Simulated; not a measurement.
# Sn2Y2Au2, r2SCANh: a self-consistent calculation at fixed positions

Program: an electronic-structure code (development build), plane waves with its own PAW datasets. The cell is strained, with displaced atoms. It was generated, and needn't be a real material.

## Input

Lengths are in Å, energies in eV and positions fractional. Keys for the starting density, mixing and convergence are left out.

```yaml
crystal:
  lattice:
    - [2.299153, 4.018174, -0.022139]
    - [-2.236685, 3.982108, -0.042184]
    - [0.03188, -0.059064, 7.17423]
  atoms:
    - { symbol: Sn, position: [0.663851, 0.677125, 0.47326] }
    - { symbol: Sn, position: [0.343665, 0.333644, 0.986123] }
    - { symbol: "Y", position: [0.022409, 0.99377, 0.24497] }
    - { symbol: "Y", position: [0.000353, 0.015362, 0.748355] }
    - { symbol: Au, position: [0.655318, 0.661107, 0.062987] }
    - { symbol: Au, position: [0.325765, 0.33827, 0.563509] }
kpoints:
  mp_grid: { grid: [3, 3, 2], shift: [0, 0, 0] }
magnetization:
  spin_polarized: false
scf:
  occupations: { method: methfessel_paxton, width: 0.1125 }
hamiltonian:
  pseudopotentials: { kind: paw }
  xc: r2scanh
basis:
  ecutwfc: 500
```

## Result

The hybrid ran on the mesh above. Its free energy and density were then corrected to a 5×5×3 mesh, by adding the change that an r2SCAN run showed between the two meshes.

- Free energy: -46126.0947 eV per cell, -7687.6825 eV per atom (its zero depends on the PAW datasets)
- Valence electrons: 88
- k-points at the start of the run: 10
- Spin: not polarised

Electrons near each atom are the smooth valence density's integral over a sphere (radii in Å: Sn 1.40, Y 1.40, Au 1.40). The spheres may overlap, only waves up to 11 Å⁻¹ are summed, and the values aren't ionic charges.

| Atom | Electrons |
|---|---|
| Sn 1 | 12.51 |
| Sn 2 | 12.52 |
| Y 3 | 8.92 |
| Y 4 | 8.87 |
| Au 5 | 18.13 |
| Au 6 | 18.09 |

Long-wave Fourier components of the smooth valence density, as the integral over the cell of the density times exp(-iG·r), in electrons:

| h k l | d, Å | Re | Im |
|---|---|---|---|
| 0 0 1 | 7.173 | 0.34 | -0.95 |
| 1 1 0 | 3.999 | -9.40 | -1.64 |
| 1 0 0 | 3.972 | -11.7 | -1.62 |
| 0 1 0 | 3.919 | -10.9 | -0.11 |
| 0 0 2 | 3.587 | 24.5 | -15.0 |
| 1 1 -1 | 3.518 | 13.5 | -5.64 |
| 1 0 -1 | 3.475 | -11.5 | 4.55 |
| 1 0 1 | 3.475 | 8.40 | 6.37 |
| 1 1 1 | 3.469 | -8.80 | -5.82 |
| 0 1 -1 | 3.462 | -12.1 | 4.36 |
| 0 1 1 | 3.416 | 11.0 | 4.80 |
| 1 1 -2 | 2.692 | -23.2 | -3.49 |
| 0 1 -2 | 2.667 | -22.2 | -5.50 |
| 1 0 -2 | 2.662 | -22.3 | -5.03 |

This state isn't known to be the ground state.
